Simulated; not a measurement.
# Lu2Ge2Al, a composed functional: a self-consistent calculation at fixed positions

Program: an electronic-structure code (development build), plane waves with its own PAW datasets. The cell is a known structure type with other elements put in, at an estimated volume. It was generated, and needn't be a real material.

## Input

Lengths are in Å, energies in eV and positions fractional. Keys for the starting density, mixing and convergence are left out.

```yaml
crystal:
  lattice:
    - [0.0, 0.0, 4.015641]
    - [4.223399, -2.84136, 2.007821]
    - [4.223399, 2.84136, -2.007821]
  atoms:
    - { symbol: Lu, position: [0.5, 0.71113, 0.71113] }
    - { symbol: Lu, position: [0.5, 0.28887, 0.28887] }
    - { symbol: Ge, position: [0.7893, 0.7107, 0.2893] }
    - { symbol: Ge, position: [0.2107, 0.2893, 0.7107] }
    - { symbol: Al, position: [0.0, 0.0, 0.0] }
kpoints:
  mp_grid: { grid: [3, 2, 2], shift: [0, 0, 0] }
magnetization:
  spin_polarized: false
scf:
  occupations: { method: cold, width: 0.0118 }
hamiltonian:
  pseudopotentials: { kind: paw }
  xc:
    exchange: pbe
    correlation: pbe
    exx: { coeff: 0.159, omega: 0.256 }
basis:
  ecutwfc: 420
```

## Result

The hybrid ran on the mesh above. Its free energy and density were then corrected to a 6×4×4 mesh, by adding the change that a PBE run showed between the two meshes.

- Free energy: -38596.6901 eV per cell, -7719.3380 eV per atom (its zero depends on the PAW datasets)
- Valence electrons: 81
- k-points at the start of the run: 6
- Spin: not polarised

Electrons near each atom are the smooth valence density's integral over a sphere (radii in Å: Lu 1.40, Ge 1.40, Al 1.40). The spheres may overlap, only waves up to 11 Å⁻¹ are summed, and the values aren't ionic charges.

| Atom | Electrons |
|---|---|
| Lu 1 | 22.90 |
| Lu 2 | 22.90 |
| Ge 3 | 13.27 |
| Ge 4 | 13.27 |
| Al 5 | 2.24 |

Long-wave Fourier components of the smooth valence density, as its integral over the cell times exp(-iG·r), in electrons:

| h k l | d, Å | Re | Im |
|---|---|---|---|
| 0 0 1 | 4.715 | -14.4 | 0.00 |
| 0 1 0 | 4.715 | -14.4 | 0.00 |
| 0 1 1 | 4.223 | -11.6 | 0.00 |
| 1 0 -1 | 3.627 | -11.3 | 0.00 |
| 1 1 0 | 3.627 | -11.3 | 0.00 |
| 1 1 -1 | 3.280 | -30.4 | 0.00 |
| 1 0 0 | 3.280 | -30.4 | 0.00 |
| 0 1 -1 | 2.841 | 17.0 | 0.00 |
| 1 0 -2 | 2.590 | 32.0 | 0.00 |
| 1 2 0 | 2.590 | 32.0 | 0.00 |
| 1 1 1 | 2.590 | 32.0 | 0.00 |
| 1 -1 -1 | 2.590 | 32.0 | 0.00 |
| 0 1 2 | 2.523 | 16.3 | 0.00 |
| 0 2 1 | 2.523 | 16.3 | 0.00 |

This state isn't known to be the ground state.
